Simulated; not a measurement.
# Cu2Se, PBEsol: a self-consistent calculation at fixed positions

Program: an electronic-structure code (development build), plane waves with its own PAW datasets. The cell is a known structure type with other elements put in, then strained and with its atoms displaced. It was generated, and needn't be a real material.

## Input

Lengths are in Å, energies in eV and positions fractional. Keys for the starting density, mixing and convergence are left out.

```yaml
crystal:
  lattice:
    - [0.186421, 3.343591, 3.30239]
    - [3.382668, 0.101309, 3.387503]
    - [3.347086, 3.393121, 0.136891]
  atoms:
    - { symbol: Cu, position: [0.313677, 0.254177, 0.228721] }
    - { symbol: Cu, position: [0.717508, 0.750521, 0.766187] }
    - { symbol: Se, position: [0.006854, 0.992016, 0.988368] }
kpoints:
  mp_grid: { grid: [5, 5, 5], shift: [0.5, 0.5, 0.5] }
magnetization:
  spin_polarized: false
scf:
  occupations: { method: gaussian, width: 0.0244 }
  lower_state_search: "off"
hamiltonian:
  pseudopotentials: { kind: paw }
  xc: pbesol
basis:
  ecutwfc: 420
```

## Result

- Free energy: -18600.0271 eV per cell, -6200.0090 eV per atom (its zero depends on the PAW datasets)
- Energy extrapolated to zero smearing: -18600.0269 eV per cell
- Valence electrons: 54
- k-points at the start of the run: 63
- Spin: not polarised

Electrons near each atom are the smooth valence density's integral over a sphere (radii in Å: Cu 1.40, Se 1.40). The spheres may overlap, only waves up to 11 Å⁻¹ are summed, and the values aren't ionic charges.

| Atom | Electrons |
|---|---|
| Cu 1 | 18.08 |
| Cu 2 | 18.04 |
| Se 3 | 14.84 |

Long-wave Fourier components of the smooth valence density, as its integral over the cell times exp(-iG·r), in electrons:

| h k l | d, Å | Re | Im |
|---|---|---|---|
| 1 1 1 | 3.961 | 18.8 | 0.40 |
| 0 1 0 | 3.803 | 12.0 | 0.63 |
| 0 0 1 | 3.745 | 15.9 | 0.96 |
| 1 0 0 | 3.671 | 2.77 | 0.40 |
| 1 0 1 | 3.315 | -18.2 | 2.79 |
| 1 1 0 | 3.271 | -17.1 | 3.31 |
| 0 1 1 | 3.264 | -18.6 | 1.37 |
| 1 2 1 | 2.392 | 34.2 | -1.64 |
| 1 1 2 | 2.380 | 34.6 | -0.70 |
| 2 1 1 | 2.344 | 31.0 | -4.02 |
| 0 1 -1 | 2.313 | 34.0 | -0.98 |
| 1 -1 0 | 2.275 | 32.7 | -2.81 |
| 1 0 -1 | 2.236 | 31.0 | -3.57 |
| 2 1 2 | 2.040 | -0.71 | 2.41 |

This state isn't known to be the ground state.
